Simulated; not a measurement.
# O3H2, r2SCAN50: a self-consistent calculation at fixed positions

Program: an electronic-structure code (development build), plane waves with its own PAW datasets. The system is an isolated atom, molecule or cluster in a periodic box.

## Input

Lengths are in Å, energies in eV and positions fractional. Keys for the starting density, mixing and convergence are left out.

```yaml
crystal:
  lattice:
    - [11.850005, 0.0, 0.0]
    - [0.0, 11.850005, 0.0]
    - [0.0, 0.0, 11.850005]
  atoms:
    - { symbol: O, position: [0.5, 0.5, 0.5] }
    - { symbol: O, position: [0.590368408, 0.5, 0.562691323] }
    - { symbol: H, position: [0.576467513, 0.5, 0.643429462] }
    - { symbol: O, position: [0.409631592, 0.5, 0.562691323] }
    - { symbol: H, position: [0.423532487, 0.5, 0.643429462] }
kpoints:
  mp_grid: { grid: [1, 1, 1], shift: [0, 0, 0] }
magnetization:
  spin_polarized: false
scf:
  occupations: { method: fermi_dirac, width: 0.0372 }
hamiltonian:
  pseudopotentials: { kind: paw }
  xc: r2scan50
basis:
  ecutwfc: 500
```

## Result

- Free energy: -1726.8186 eV per cell, -345.3637 eV per atom (its zero depends on the PAW datasets)
- Valence electrons: 20
- k-points at the start of the run: 1
- Spin: not polarised

Electrons near each atom are the smooth valence density's integral over a sphere (radii in Å: O 0.95, H 0.66). The spheres may overlap, only waves up to 11 Å⁻¹ are summed, and the values aren't ionic charges.

| Atom | Electrons |
|---|---|
| O 1 | 6.22 |
| O 2 | 6.13 |
| H 3 | 1.04 |
| O 4 | 6.13 |
| H 5 | 1.04 |

Long-wave Fourier components of the smooth valence density, as its integral over the cell times exp(-iG·r), in electrons:

| h k l | d, Å | Re | Im |
|---|---|---|---|
| 0 0 1 | 11.850 | -18.1 | 5.75 |
| 0 1 0 | 11.850 | -19.5 | 0.00 |
| 1 0 0 | 11.850 | -17.4 | 0.00 |
| 0 1 1 | 8.379 | 17.6 | -5.61 |
| 0 1 -1 | 8.379 | 17.6 | 5.61 |
| 1 0 1 | 8.379 | 15.8 | -4.77 |
| 1 0 -1 | 8.379 | 15.8 | 4.77 |
| 1 1 0 | 8.379 | 17.0 | 0.00 |
| 1 -1 0 | 8.379 | 17.0 | 0.00 |
| 1 1 1 | 6.842 | -15.4 | 4.65 |
| 1 1 -1 | 6.842 | -15.4 | -4.65 |
| 1 -1 1 | 6.842 | -15.4 | 4.65 |
| 1 -1 -1 | 6.842 | -15.4 | -4.65 |
| 0 0 2 | 5.925 | 13.3 | -9.37 |

This state isn't known to be the ground state.
